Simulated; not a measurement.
# Rh4Ge4, PBE: a self-consistent calculation at fixed positions

Program: an electronic-structure code (development build), plane waves with its own PAW datasets. The cell matches entry 9008941 of the Crystallography Open Database, at 1.014 times its volume per atom.

## Input

Lengths are in Å, energies in eV and positions fractional. Keys for the starting density, mixing and convergence are left out.

```yaml
crystal:
  lattice:
    - [6.51045, 0.0, 0.0]
    - [0.0, 5.726785, 0.0]
    - [0.0, 0.0, 3.265272]
  atoms:
    - { symbol: Rh, position: [0.202, 0.007, 0.25] }
    - { symbol: Rh, position: [0.798, 0.993, 0.75] }
    - { symbol: Rh, position: [0.702, 0.493, 0.75] }
    - { symbol: Rh, position: [0.298, 0.507, 0.25] }
    - { symbol: Ge, position: [0.564, 0.191, 0.25] }
    - { symbol: Ge, position: [0.436, 0.809, 0.75] }
    - { symbol: Ge, position: [0.064, 0.309, 0.75] }
    - { symbol: Ge, position: [0.936, 0.691, 0.25] }
kpoints:
  mp_grid: { grid: [3, 3, 6], shift: [0.0, 0.5, 0.5] }
magnetization:
  spin_polarized: false
scf:
  occupations: { method: fermi_dirac }
  lower_state_search: "off"
hamiltonian:
  pseudopotentials: { kind: paw }
  xc: pbe
basis:
  ecutwfc: 420
```

## Result

- Free energy: -42795.8441 eV per cell, -5349.4805 eV per atom (its zero depends on the PAW datasets)
- Energy extrapolated to zero smearing: -42795.7893 eV per cell
- Valence electrons: 124
- k-points at the start of the run: 12
- Spin: not polarised

Electrons near each atom are the smooth valence density's integral over a sphere (radii in Å: Rh 1.40, Ge 1.40). The spheres may overlap, only waves up to 11 Å⁻¹ are summed, and the values aren't ionic charges.

| Atom | Electrons |
|---|---|
| Rh 1 | 16.53 |
| Rh 2 | 16.53 |
| Rh 3 | 16.53 |
| Rh 4 | 16.53 |
| Ge 5 | 13.30 |
| Ge 6 | 13.30 |
| Ge 7 | 13.30 |
| Ge 8 | 13.30 |

Long-wave Fourier components of the smooth valence density, as its integral over the cell times exp(-iG·r), in electrons:

| h k l | d, Å | Re | Im |
|---|---|---|---|
| 1 1 0 | 4.300 | 0.75 | 0.00 |
| 1 -1 0 | 4.300 | 0.75 | 0.00 |
| 2 0 0 | 3.255 | -9.76 | 0.00 |
| 1 0 1 | 2.919 | -25.1 | 0.00 |
| 1 0 -1 | 2.919 | 25.1 | 0.00 |
| 0 2 0 | 2.863 | 13.3 | 0.00 |
| 2 1 0 | 2.830 | -25.9 | 0.00 |
| 2 -1 0 | 2.830 | 25.9 | 0.00 |
| 1 2 0 | 2.621 | 6.23 | 0.00 |
| 1 -2 0 | 2.621 | -6.23 | 0.00 |
| 1 1 1 | 2.600 | 29.8 | 0.00 |
| 1 1 -1 | 2.600 | -29.8 | 0.00 |
| 1 -1 1 | 2.600 | -29.8 | 0.00 |
| 1 -1 -1 | 2.600 | 29.8 | 0.00 |

This state isn't known to be the ground state.
